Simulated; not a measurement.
# W2Ni2B2, PBE: a self-consistent calculation at fixed positions

Program: an electronic-structure code (development build), plane waves with its own PAW datasets. The cell is a known structure type with other elements put in, at an estimated volume. It was generated, and needn't be a real material.

## Input

Lengths are in Å, energies in eV and positions fractional. Keys for the starting density, mixing and convergence are left out.

```yaml
crystal:
  lattice:
    - [3.096009, 0.0, 0.0]
    - [1.548004, -6.723636, 0.0]
    - [0.0, 0.0, -2.999694]
  atoms:
    - { symbol: W, position: [0.91002, 0.17996, 0.75] }
    - { symbol: W, position: [0.08998, 0.82004, 0.25] }
    - { symbol: Ni, position: [0.30058, 0.39884, 0.25] }
    - { symbol: Ni, position: [0.69942, 0.60116, 0.75] }
    - { symbol: B, position: [0.4645, 0.071, 0.25] }
    - { symbol: B, position: [0.5355, 0.929, 0.75] }
kpoints:
  mp_grid: { grid: [6, 3, 6], shift: [0.0, 0.0, 0.0] }
magnetization:
  spin_polarized: false
scf:
  occupations: { method: fermi_dirac }
  lower_state_search: "off"
hamiltonian:
  pseudopotentials: { kind: paw }
  xc: pbe
basis:
  ecutwfc: 420
```

## Result

- Free energy: -32762.4960 eV per cell, -5460.4160 eV per atom (its zero depends on the PAW datasets)
- Energy extrapolated to zero smearing: -32762.4401 eV per cell
- Valence electrons: 70
- k-points at the start of the run: 40
- Spin: not polarised

Electrons near each atom are the smooth valence density's integral over a sphere (radii in Å: W 1.40, Ni 1.38, B 1.15). The spheres may overlap, only waves up to 11 Å⁻¹ are summed, and the values aren't ionic charges.

| Atom | Electrons |
|---|---|
| W 1 | 12.91 |
| W 2 | 12.91 |
| Ni 3 | 18.02 |
| Ni 4 | 18.02 |
| B 5 | 3.63 |
| B 6 | 3.63 |

Long-wave Fourier components of the smooth valence density, as its integral over the cell times exp(-iG·r), in electrons:

| h k l | d, Å | Re | Im |
|---|---|---|---|
| 0 1 0 | 6.724 | -12.3 | 0.00 |
| 0 2 0 | 3.362 | 0.03 | 0.00 |
| 1 0 0 | 3.017 | 1.17 | 0.00 |
| 1 1 0 | 3.017 | 1.17 | 0.00 |
| 0 1 1 | 2.739 | -4.68 | 0.00 |
| 0 1 -1 | 2.739 | 4.68 | 0.00 |
| 1 2 0 | 2.547 | 17.2 | 0.00 |
| 1 -1 0 | 2.547 | 17.2 | 0.00 |
| 0 3 0 | 2.241 | -1.39 | 0.00 |
| 0 2 1 | 2.238 | 28.1 | 0.00 |
| 0 2 -1 | 2.238 | -28.1 | 0.00 |
| 1 0 1 | 2.127 | -25.7 | 0.00 |
| 1 0 -1 | 2.127 | 25.7 | 0.00 |
| 1 1 1 | 2.127 | 25.7 | 0.00 |

This state isn't known to be the ground state.
